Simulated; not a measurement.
# Cr4Si2O8, r2SCAN: a self-consistent calculation at fixed positions

Program: an electronic-structure code (development build), plane waves with its own PAW datasets. The cell matches entry 9006640 of the Crystallography Open Database, at 0.995 times its volume per atom.

## Input

Lengths are in Å, energies in eV and positions fractional. Keys for the starting density, mixing and convergence are left out.

```yaml
crystal:
  lattice:
    - [-2.845012, 0.0, 4.783543]
    - [2.845012, 0.0, 4.783543]
    - [2.845012, 5.572291, 0.0]
  atoms:
    - { symbol: Cr, position: [0.48166, 0.48166, 0.25] }
    - { symbol: Cr, position: [0.76834, 0.76834, 0.25] }
    - { symbol: Cr, position: [0.51834, 0.51834, 0.75] }
    - { symbol: Cr, position: [0.23166, 0.23166, 0.75] }
    - { symbol: Si, position: [0.125, 0.125, 0.25] }
    - { symbol: Si, position: [0.875, 0.875, 0.75] }
    - { symbol: O, position: [0.32268, 0.13702, 0.09838] }
    - { symbol: O, position: [0.13702, 0.32268, 0.40162] }
    - { symbol: O, position: [0.2646, 0.7757, 0.40162] }
    - { symbol: O, position: [0.7757, 0.2646, 0.09838] }
    - { symbol: O, position: [0.67732, 0.86298, 0.90162] }
    - { symbol: O, position: [0.86298, 0.67732, 0.59838] }
    - { symbol: O, position: [0.7354, 0.2243, 0.59838] }
    - { symbol: O, position: [0.2243, 0.7354, 0.90162] }
kpoints:
  mp_grid: { grid: [4, 4, 3], shift: [0.5, 0.5, 0.0] }
magnetization:
  spin_polarized: false
scf:
  occupations: { method: fermi_dirac }
  lower_state_search: "off"
hamiltonian:
  pseudopotentials: { kind: paw }
  xc: r2scan
basis:
  ecutwfc: 500
```

## Result

- Free energy: -19358.4825 eV per cell, -1382.7487 eV per atom (its zero depends on the PAW datasets)
- Energy extrapolated to zero smearing: -19358.1752 eV per cell
- Valence electrons: 112
- k-points at the start of the run: 16
- Spin: not polarised

Electrons near each atom are the smooth valence density's integral over a sphere (radii in Å: Cr 1.40, Si 1.40, O 0.95). The spheres may overlap, only waves up to 11 Å⁻¹ are summed, and the values aren't ionic charges.

| Atom | Electrons |
|---|---|
| Cr 1 | 13.42 |
| Cr 2 | 13.42 |
| Cr 3 | 13.42 |
| Cr 4 | 13.42 |
| Si 5 | 7.32 |
| Si 6 | 7.32 |
| O 7 | 5.88 |
| O 8 | 5.88 |
| O 9 | 5.88 |
| O 10 | 5.88 |
| O 11 | 5.88 |
| O 12 | 5.88 |
| O 13 | 5.88 |
| O 14 | 5.88 |

Long-wave Fourier components of the smooth valence density, as its integral over the cell times exp(-iG·r), in electrons:

| h k l | d, Å | Re | Im |
|---|---|---|---|
| 0 1 0 | 4.478 | -14.2 | 0.00 |
| 0 1 1 | 4.478 | 14.2 | 0.00 |
| 1 0 0 | 4.478 | -14.2 | 0.00 |
| 1 0 -1 | 4.478 | -14.2 | 0.00 |
| 1 1 1 | 3.630 | 0.48 | 0.00 |
| 1 1 -1 | 3.630 | -0.48 | 0.00 |
| 0 1 2 | 2.958 | 0.45 | 0.00 |
| 0 1 -1 | 2.958 | -0.45 | 0.00 |
| 1 0 1 | 2.958 | 0.45 | 0.00 |
| 1 0 -2 | 2.958 | 0.45 | 0.00 |
| 0 0 2 | 2.786 | -25.9 | 0.00 |
| 1 2 0 | 2.699 | -27.6 | 0.00 |
| 1 2 1 | 2.699 | -27.6 | 0.00 |
| 2 1 0 | 2.699 | -27.6 | 0.00 |

This state isn't known to be the ground state.
